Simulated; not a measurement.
# Se4Na4K4, r2SCAN: a self-consistent calculation at fixed positions

Program: an electronic-structure code (development build), plane waves with its own PAW datasets. The cell matches entry 7222980 of the Crystallography Open Database, at 1.019 times its volume per atom.

## Input

Lengths are in Å, energies in eV and positions fractional. Keys for the starting density, mixing and convergence are left out.

```yaml
crystal:
  lattice:
    - [8.114065, 0.0, 0.0]
    - [0.0, 4.847507, 0.0]
    - [0.0, 0.0, 8.705789]
  atoms:
    - { symbol: Se, position: [0.2214, 0.25, 0.3956] }
    - { symbol: Se, position: [0.2786, 0.75, 0.8956] }
    - { symbol: Se, position: [0.7214, 0.25, 0.1044] }
    - { symbol: Se, position: [0.7786, 0.75, 0.6044] }
    - { symbol: Na, position: [0.353, 0.25, 0.0757] }
    - { symbol: Na, position: [0.147, 0.75, 0.5757] }
    - { symbol: Na, position: [0.853, 0.25, 0.4243] }
    - { symbol: Na, position: [0.647, 0.75, 0.9243] }
    - { symbol: K, position: [0.4867, 0.25, 0.6847] }
    - { symbol: K, position: [0.0133, 0.75, 0.1847] }
    - { symbol: K, position: [0.9867, 0.25, 0.8153] }
    - { symbol: K, position: [0.5133, 0.75, 0.3153] }
kpoints:
  mp_grid: { grid: [3, 4, 2], shift: [0.5, 0.5, 0.0] }
magnetization:
  spin_polarized: false
scf:
  occupations: { method: fermi_dirac, width: 0.0652 }
  lower_state_search: "off"
hamiltonian:
  pseudopotentials: { kind: paw }
  xc: r2scan
basis:
  ecutwfc: 500
```

## Result

- Free energy: -34052.6372 eV per cell, -2837.7198 eV per atom (its zero depends on the PAW datasets)
- Energy extrapolated to zero smearing: -34052.6372 eV per cell
- Valence electrons: 136
- k-points at the start of the run: 8
- Spin: not polarised

Electrons near each atom are the smooth valence density's integral over a sphere (radii in Å: Se 1.40, Na 1.40, K 1.40). The spheres may overlap, only waves up to 11 Å⁻¹ are summed, and the values aren't ionic charges.

| Atom | Electrons |
|---|---|
| Se 1 | 15.04 |
| Se 2 | 15.04 |
| Se 3 | 15.04 |
| Se 4 | 15.04 |
| Na 5 | 8.26 |
| Na 6 | 8.26 |
| Na 7 | 8.26 |
| Na 8 | 8.26 |
| K 9 | 7.83 |
| K 10 | 7.83 |
| K 11 | 7.83 |
| K 12 | 7.83 |

Long-wave Fourier components of the smooth valence density, as the integral over the cell of the density times exp(-iG·r), in electrons:

| h k l | d, Å | Re | Im |
|---|---|---|---|
| 1 0 1 | 5.936 | -13.8 | 0.00 |
| 1 0 -1 | 5.936 | -13.8 | 0.00 |
| 0 0 2 | 4.353 | 13.4 | 0.00 |
| 0 1 1 | 4.235 | -22.4 | 0.00 |
| 0 1 -1 | 4.235 | 22.4 | 0.00 |
| 2 0 0 | 4.057 | -32.0 | 0.00 |
| 1 0 2 | 3.836 | 27.9 | 0.00 |
| 1 0 -2 | 3.836 | -27.9 | 0.00 |
| 1 1 1 | 3.755 | 19.4 | 0.00 |
| 1 1 -1 | 3.755 | 19.4 | 0.00 |
| 1 -1 1 | 3.755 | -19.4 | 0.00 |
| 1 -1 -1 | 3.755 | -19.4 | 0.00 |
| 2 0 1 | 3.677 | -1.65 | 0.00 |
| 2 0 -1 | 3.677 | 1.65 | 0.00 |

This state isn't known to be the ground state.
